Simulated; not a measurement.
# Si2Co2Tb, r2SCAN: a self-consistent calculation at fixed positions

Program: an electronic-structure code (development build), plane waves with its own PAW datasets. The cell is strained, with displaced atoms. It was generated, and needn't be a real material.

## Input

Lengths are in Å, energies in eV and positions fractional. Keys for the starting density, mixing and convergence are left out.

```yaml
crystal:
  lattice:
    - [-0.026977, 3.863479, 0.068215]
    - [3.957607, -0.026977, -0.018967]
    - [1.989088, 1.832755, -4.671998]
  atoms:
    - { symbol: Si, position: [0.434659, 0.408281, 0.20386] }
    - { symbol: Si, position: [0.630147, 0.599522, 0.741031] }
    - { symbol: Co, position: [0.757861, 0.303291, 0.489265] }
    - { symbol: Co, position: [0.262322, 0.740652, 0.468384] }
    - { symbol: Tb, position: [0.020414, 0.974658, 0.015753] }
kpoints:
  mp_grid: { grid: [5, 5, 4], shift: [0.0, 0.0, 0.5] }
magnetization:
  spin_polarized: false
scf:
  occupations: { method: fermi_dirac }
  lower_state_search: standard
hamiltonian:
  pseudopotentials: { kind: paw }
  xc: r2scan
basis:
  ecutwfc: 500
```

## Result

- Free energy: -21494.7991 eV per cell, -4298.9598 eV per atom (its zero depends on the PAW datasets)
- Energy extrapolated to zero smearing: -21494.7284 eV per cell
- Valence electrons: 61
- k-points at the start of the run: 50
- Spin: not polarised

Electrons near each atom are the smooth valence density's integral over a sphere (radii in Å: Si 1.40, Co 1.39, Tb 1.40). The spheres may overlap, only waves up to 11 Å⁻¹ are summed, and the values aren't ionic charges.

| Atom | Electrons |
|---|---|
| Si 1 | 4.07 |
| Si 2 | 4.17 |
| Co 3 | 17.24 |
| Co 4 | 17.16 |
| Tb 5 | 16.97 |

Long-wave Fourier components of the smooth valence density, as its integral over the cell times exp(-iG·r), in electrons:

| h k l | d, Å | Re | Im |
|---|---|---|---|
| 0 0 1 | 4.694 | -14.0 | -5.36 |
| 0 1 1 | 3.659 | 18.2 | 0.43 |
| 0 1 0 | 3.634 | 4.82 | 2.92 |
| 1 0 0 | 3.617 | 9.94 | -1.09 |
| 1 0 1 | 3.527 | 9.07 | -2.97 |
| 1 -1 0 | 2.783 | -11.6 | -5.23 |
| 1 1 1 | 2.745 | -11.0 | 0.79 |
| 1 0 -1 | 2.475 | 12.0 | -0.83 |
| 0 1 2 | 2.466 | 3.14 | -1.07 |
| 0 1 -1 | 2.443 | 12.6 | 1.60 |
| 1 -1 -1 | 2.428 | 30.8 | -3.04 |
| 1 0 2 | 2.390 | 12.0 | -2.42 |
| 1 1 0 | 2.389 | 30.9 | -4.14 |
| 1 -1 1 | 2.360 | 29.8 | 1.01 |

This state isn't known to be the ground state.
